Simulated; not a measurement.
# Ge2I4, r2SCAN: a self-consistent calculation at fixed positions

Program: an electronic-structure code (development build), plane waves with its own PAW datasets. The cell is disordered. It was generated, and needn't be a real material.

## Input

Lengths are in Å, energies in eV and positions fractional. Keys for the starting density, mixing and convergence are left out.

```yaml
crystal:
  lattice:
    - [6.790132, 1.037304, 0.495965]
    - [1.190355, 6.412623, 0.123159]
    - [-0.135072, -0.288525, 5.352421]
  atoms:
    - { symbol: Ge, position: [0.982038, 0.260816, 0.866081] }
    - { symbol: Ge, position: [0.674642, 0.994597, 0.949077] }
    - { symbol: I, position: [0.549154, 0.600178, 0.389637] }
    - { symbol: I, position: [0.253533, 0.594983, 0.903785] }
    - { symbol: I, position: [0.281858, 0.219309, 0.354262] }
    - { symbol: I, position: [0.949787, 0.790761, 0.428603] }
kpoints:
  mp_grid: { grid: [3, 3, 4], shift: [0.5, 0.5, 0.0] }
magnetization:
  spin_polarized: false
scf:
  occupations: { method: fermi_dirac }
  lower_state_search: "off"
hamiltonian:
  pseudopotentials: { kind: paw }
  xc: r2scan
basis:
  ecutwfc: 500
```

## Result

- Free energy: -38714.2547 eV per cell, -6452.3758 eV per atom (its zero depends on the PAW datasets)
- Energy extrapolated to zero smearing: -38714.1633 eV per cell
- Valence electrons: 96
- k-points at the start of the run: 19
- Spin: not polarised

Electrons near each atom are the smooth valence density's integral over a sphere (radii in Å: Ge 1.40, I 1.40). The spheres may overlap, only waves up to 11 Å⁻¹ are summed, and the values aren't ionic charges.

| Atom | Electrons |
|---|---|
| Ge 1 | 12.19 |
| Ge 2 | 12.23 |
| I 3 | 14.99 |
| I 4 | 14.99 |
| I 5 | 15.00 |
| I 6 | 14.98 |

Long-wave Fourier components of the smooth valence density, as the integral over the cell of the density times exp(-iG·r), in electrons:

| h k l | d, Å | Re | Im |
|---|---|---|---|
| 1 0 0 | 6.493 | 3.34 | -7.85 |
| 0 1 0 | 6.150 | -6.00 | 4.86 |
| 1 1 0 | 5.458 | -3.66 | 12.9 |
| 0 0 1 | 5.350 | -1.30 | -5.72 |
| 1 0 1 | 4.245 | -0.22 | 11.8 |
| 0 1 -1 | 4.150 | 0.62 | -10.5 |
| 1 0 -1 | 4.022 | 4.71 | -9.92 |
| 0 1 1 | 3.932 | 9.01 | -9.89 |
| 1 -1 0 | 3.870 | 16.2 | 19.5 |
| 1 1 -1 | 3.825 | 5.24 | -1.52 |
| 1 1 1 | 3.816 | 2.09 | 14.5 |
| 2 1 0 | 3.369 | -0.48 | 6.86 |
| 2 0 0 | 3.246 | 0.57 | -1.10 |
| 1 -1 1 | 3.241 | -49.4 | 7.66 |

This state isn't known to be the ground state.
